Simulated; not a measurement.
# Zn4Li4, a composed functional: a self-consistent calculation at fixed positions

Program: an electronic-structure code (development build), plane waves with its own PAW datasets. The cell is a slab in vacuum. It was generated, and needn't be a real material.

## Input

Lengths are in Å, energies in eV and positions fractional. Keys for the starting density, mixing and convergence are left out.

```yaml
crystal:
  lattice:
    - [4.432632, 0.0, 0.0]
    - [0.034696, 6.206679, 0.0]
    - [0.0, 0.0, 19.31567618]
  atoms:
    - { symbol: Zn, position: [0.29384, 0.781706, 0.44005708] }
    - { symbol: Zn, position: [0.749938, 0.248624, 0.55994292] }
    - { symbol: Zn, position: [0.758238, 0.992572, 0.44313994] }
    - { symbol: Zn, position: [0.247732, 0.50336, 0.55546997] }
    - { symbol: Li, position: [0.218665, 0.253175, 0.44458609] }
    - { symbol: Li, position: [0.760791, 0.747132, 0.54833774] }
    - { symbol: Li, position: [0.729254, 0.497933, 0.44133667] }
    - { symbol: Li, position: [0.269401, 0.015719, 0.54043599] }
kpoints:
  mp_grid: { grid: [4, 3, 1], shift: [0.0, 0.5, 0.0] }
magnetization:
  spin_polarized: false
scf:
  occupations: { method: fermi_dirac }
  lower_state_search: "off"
hamiltonian:
  pseudopotentials: { kind: paw }
  xc: { exchange: r2scan, correlation: pbe }
efield:
  axis: 3
  dipole_correction: true
basis:
  ecutwfc: 500
```

## Result

- Free energy: -14118.3366 eV per cell, -1764.7921 eV per atom (its zero depends on the PAW datasets)
- Energy extrapolated to zero smearing: -14118.2596 eV per cell
- Valence electrons: 60
- k-points at the start of the run: 7
- Spin: not polarised

Electrons near each atom are the smooth valence density's integral over a sphere (radii in Å: Zn 1.40, Li 1.40). The spheres may overlap, only waves up to 11 Å⁻¹ are summed, and the values aren't ionic charges.

| Atom | Electrons |
|---|---|
| Zn 1 | 11.18 |
| Zn 2 | 11.07 |
| Zn 3 | 11.20 |
| Zn 4 | 11.09 |
| Li 5 | 2.65 |
| Li 6 | 2.68 |
| Li 7 | 2.61 |
| Li 8 | 2.75 |

Long-wave Fourier components of the smooth valence density, as its integral over the cell times exp(-iG·r), in electrons:

| h k l | d, Å | Re | Im |
|---|---|---|---|
| 0 0 1 | 19.316 | -55.5 | -0.54 |
| 0 0 2 | 9.658 | 43.3 | 0.87 |
| 0 0 3 | 6.439 | -26.2 | -0.87 |
| 0 1 0 | 6.207 | 2.20 | 0.26 |
| 0 1 1 | 5.909 | 4.39 | -7.00 |
| 0 1 -1 | 5.909 | -8.53 | 6.46 |
| 0 1 2 | 5.221 | -9.93 | 12.6 |
| 0 1 -2 | 5.221 | 13.4 | -12.0 |
| 0 0 4 | 4.829 | 7.54 | 0.54 |
| 0 1 3 | 4.468 | 13.5 | -16.0 |
| 0 1 -3 | 4.468 | -15.9 | 15.4 |
| 1 0 0 | 4.433 | -2.06 | 0.37 |
| 1 0 1 | 4.320 | 1.54 | 0.52 |
| 1 0 -1 | 4.320 | 2.25 | -1.07 |

This state isn't known to be the ground state.
